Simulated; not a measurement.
# PaNa3F8, PBE: a self-consistent calculation at fixed positions

Program: an electronic-structure code (development build), plane waves with its own PAW datasets. The cell matches entry 1527191 of the Crystallography Open Database, at 1.009 times its volume per atom.

## Input

Lengths are in Å, energies in eV and positions fractional. Keys for the starting density, mixing and convergence are left out.

```yaml
crystal:
  lattice:
    - [0.0, 5.508982, 0.0]
    - [5.508982, 0.0, 0.0]
    - [2.754491, 2.754491, -5.500958]
  atoms:
    - { symbol: Pa, position: [0.0, 0.0, 0.0] }
    - { symbol: Na, position: [0.75, 0.25, 0.5] }
    - { symbol: Na, position: [0.25, 0.75, 0.5] }
    - { symbol: F, position: [0.3489, 0.3489, 0.7748] }
    - { symbol: F, position: [0.3489, 0.8763, 0.7748] }
    - { symbol: F, position: [0.8763, 0.8763, 0.7748] }
    - { symbol: F, position: [0.8763, 0.3489, 0.7748] }
    - { symbol: F, position: [0.6511, 0.1237, 0.2252] }
    - { symbol: F, position: [0.6511, 0.6511, 0.2252] }
    - { symbol: F, position: [0.1237, 0.6511, 0.2252] }
    - { symbol: F, position: [0.1237, 0.1237, 0.2252] }
    - { symbol: Na, position: [0.5, 0.5, 0.0] }
kpoints:
  mp_grid: { grid: [4, 4, 3], shift: [0.0, 0.0, 0.0] }
magnetization:
  spin_polarized: false
scf:
  occupations: { method: fermi_dirac }
  lower_state_search: "off"
hamiltonian:
  pseudopotentials: { kind: paw }
  xc: pbe
basis:
  ecutwfc: 420
```

## Result

- Free energy: -24591.9090 eV per cell, -2049.3257 eV per atom (its zero depends on the PAW datasets)
- Energy extrapolated to zero smearing: -24591.9090 eV per cell
- Valence electrons: 96
- k-points at the start of the run: 17
- Spin: not polarised

Electrons near each atom are the smooth valence density's integral over a sphere (radii in Å: Pa 1.40, Na 1.40, F 0.96). The spheres may overlap, only waves up to 11 Å⁻¹ are summed, and the values aren't ionic charges.

| Atom | Electrons |
|---|---|
| Pa 1 | 9.77 |
| Na 2 | 8.26 |
| Na 3 | 8.26 |
| F 4 | 6.72 |
| F 5 | 6.72 |
| F 6 | 6.72 |
| F 7 | 6.72 |
| F 8 | 6.72 |
| F 9 | 6.72 |
| F 10 | 6.72 |
| F 11 | 6.72 |
| Na 12 | 8.33 |

Long-wave Fourier components of the smooth valence density, as its integral over the cell times exp(-iG·r), in electrons:

| h k l | d, Å | Re | Im |
|---|---|---|---|
| 0 0 1 | 5.501 | 9.27 | 0.00 |
| 0 1 0 | 4.926 | 3.92 | 0.00 |
| 0 1 1 | 4.926 | 3.92 | 0.00 |
| 1 0 0 | 4.926 | 3.92 | 0.00 |
| 1 0 1 | 4.926 | 3.92 | 0.00 |
| 1 1 1 | 3.895 | -0.30 | 0.00 |
| 1 -1 0 | 3.895 | -0.30 | 0.00 |
| 1 1 0 | 3.179 | 25.7 | 0.00 |
| 1 1 2 | 3.179 | 25.7 | 0.00 |
| 1 -1 1 | 3.179 | 25.7 | 0.00 |
| 1 -1 -1 | 3.179 | 25.7 | 0.00 |
| 0 1 2 | 3.053 | -3.97 | 0.00 |
| 0 1 -1 | 3.053 | -3.97 | 0.00 |
| 1 0 2 | 3.053 | -3.97 | 0.00 |

This state isn't known to be the ground state.
